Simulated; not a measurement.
# DyTe2La, PBE: a self-consistent calculation at fixed positions

Program: an electronic-structure code (development build), plane waves with its own PAW datasets. The cell is a known structure type with other elements put in, then strained and with its atoms displaced. It was generated, and needn't be a real material.

## Input

Lengths are in Å, energies in eV and positions fractional. Keys for the starting density, mixing and convergence are left out.

```yaml
crystal:
  lattice:
    - [2.214227, 3.922514, 0.008203]
    - [-2.285574, 3.963706, 0.034338]
    - [-2.307366, 1.377791, 7.89139]
  atoms:
    - { symbol: Dy, position: [0.519256, 0.036942, 0.477293] }
    - { symbol: Te, position: [0.212617, 0.484383, 0.774946] }
    - { symbol: Te, position: [0.855866, 0.473232, 0.242709] }
    - { symbol: La, position: [0.025417, 0.003989, 0.987786] }
kpoints:
  mp_grid: { grid: [5, 5, 3], shift: [0.5, 0.5, 0.0] }
magnetization:
  spin_polarized: false
scf:
  occupations: { method: fermi_dirac }
  lower_state_search: "off"
hamiltonian:
  pseudopotentials: { kind: paw }
  xc: pbe
basis:
  ecutwfc: 420
```

## Result

- Free energy: -30817.3800 eV per cell, -7704.3450 eV per atom (its zero depends on the PAW datasets)
- Energy extrapolated to zero smearing: -30816.9617 eV per cell
- Valence electrons: 63
- k-points at the start of the run: 38
- Spin: not polarised

Electrons near each atom are the smooth valence density's integral over a sphere (radii in Å: Dy 1.40, Te 1.40, La 1.40). The spheres may overlap, only waves up to 11 Å⁻¹ are summed, and the values aren't ionic charges.

| Atom | Electrons |
|---|---|
| Dy 1 | 17.85 |
| Te 2 | 14.26 |
| Te 3 | 14.24 |
| La 4 | 8.25 |

Long-wave Fourier components of the smooth valence density, as its integral over the cell times exp(-iG·r), in electrons:

| h k l | d, Å | Re | Im |
|---|---|---|---|
| 0 0 1 | 7.870 | -5.98 | -2.08 |
| 0 0 2 | 3.935 | -2.46 | 7.64 |
| 0 1 1 | 3.894 | -12.1 | 1.38 |
| 1 1 0 | 3.882 | -17.5 | 4.82 |
| 1 0 0 | 3.824 | 0.67 | -1.25 |
| 1 1 1 | 3.752 | -1.41 | -0.70 |
| 0 1 0 | 3.719 | -2.52 | -6.46 |
| 1 0 -1 | 3.689 | 0.55 | -2.04 |
| 0 1 2 | 3.300 | 37.9 | 1.76 |
| 1 1 -1 | 3.262 | 33.7 | -8.05 |
| 1 0 1 | 3.234 | 36.0 | -5.11 |
| 1 1 2 | 3.042 | -4.76 | -0.06 |
| 1 0 -2 | 3.004 | -19.3 | 5.01 |
| 0 1 -1 | 3.002 | -9.10 | 4.05 |

This state isn't known to be the ground state.
